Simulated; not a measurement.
# W2N4C, PBE: a self-consistent calculation at fixed positions

Program: an electronic-structure code (development build), plane waves with its own PAW datasets. The cell is a crystal's, with a point defect. It was generated, and needn't be a real material.

## Input

Lengths are in Å, energies in eV and positions fractional. Keys for the starting density, mixing and convergence are left out.

```yaml
crystal:
  lattice:
    - [4.345003, 2.551571, -0.043981]
    - [-1.470358, 2.589717, 0.053496]
    - [-0.081181, -1.656501, 5.544335]
  atoms:
    - { symbol: W, position: [0.001211, 0.980969, 0.960896], spin: 1, spin_axis: [-0.71035, 0.22409, 0.66723] }
    - { symbol: W, position: [0.505115, 0.490224, 0.968321], spin: 1, spin_axis: [-0.95257, -0.21805, -0.2123] }
    - { symbol: "N", position: [0.065081, 0.271946, 0.504794] }
    - { symbol: "N", position: [0.594954, 0.745052, 0.552323] }
    - { symbol: "N", position: [0.415983, 0.266122, 0.462602] }
    - { symbol: "N", position: [0.903947, 0.684582, 0.46839] }
    - { symbol: C, position: [0.781379, 0.26767, 0.519081] }
kpoints:
  mp_grid: { grid: [4, 6, 3], shift: [0.0, 0.0, 0.0] }
magnetization:
  noncollinear: true
  spin_orbit: false
scf:
  occupations: { method: fermi_dirac, width: 0.0161 }
hamiltonian:
  pseudopotentials: { kind: paw }
  xc: pbe
basis:
  ecutwfc: 420
```

## Result

- Free energy: -22532.4932 eV per cell, -3218.9276 eV per atom (its zero depends on the PAW datasets)
- Energy extrapolated to zero smearing: -22532.4905 eV per cell
- Valence electrons: 52
- k-points at the start of the run: 38
- Spin: spinor wavefunctions, with every site's spin moment under 0.01 μB

Electrons near each atom are the smooth valence density's integral over a sphere (radii in Å: W 1.40, N 1.02, C 1.06). The spheres may overlap, only waves up to 11 Å⁻¹ are summed, and the values aren't ionic charges.

| Atom | Electrons |
|---|---|
| W 1 | 12.04 |
| W 2 | 12.03 |
| N 3 | 5.11 |
| N 4 | 4.83 |
| N 5 | 4.63 |
| N 6 | 5.20 |
| C 7 | 4.43 |

Long-wave Fourier components of the smooth valence density, as its integral over the cell times exp(-iG·r), in electrons:

| h k l | d, Å | Re | Im |
|---|---|---|---|
| 0 0 1 | 5.560 | 1.84 | 5.01 |
| 1 0 0 | 4.968 | 0.85 | 4.24 |
| 1 0 -1 | 4.055 | -0.01 | -2.95 |
| 1 0 1 | 3.432 | -1.89 | -3.17 |
| 0 1 0 | 2.901 | -2.20 | -1.93 |
| 0 1 -1 | 2.849 | 2.91 | 2.21 |
| 0 0 2 | 2.780 | 25.0 | 5.87 |
| 1 0 -2 | 2.619 | -0.47 | 0.72 |
| 1 1 -1 | 2.541 | 14.1 | -1.04 |
| 1 -1 0 | 2.532 | 14.0 | -1.16 |
| 2 0 0 | 2.484 | 14.5 | 0.69 |
| 1 1 0 | 2.480 | 6.33 | -0.35 |
| 2 0 -1 | 2.423 | 5.02 | -3.53 |
| 1 -1 1 | 2.408 | 6.14 | 0.99 |

This state isn't known to be the ground state.
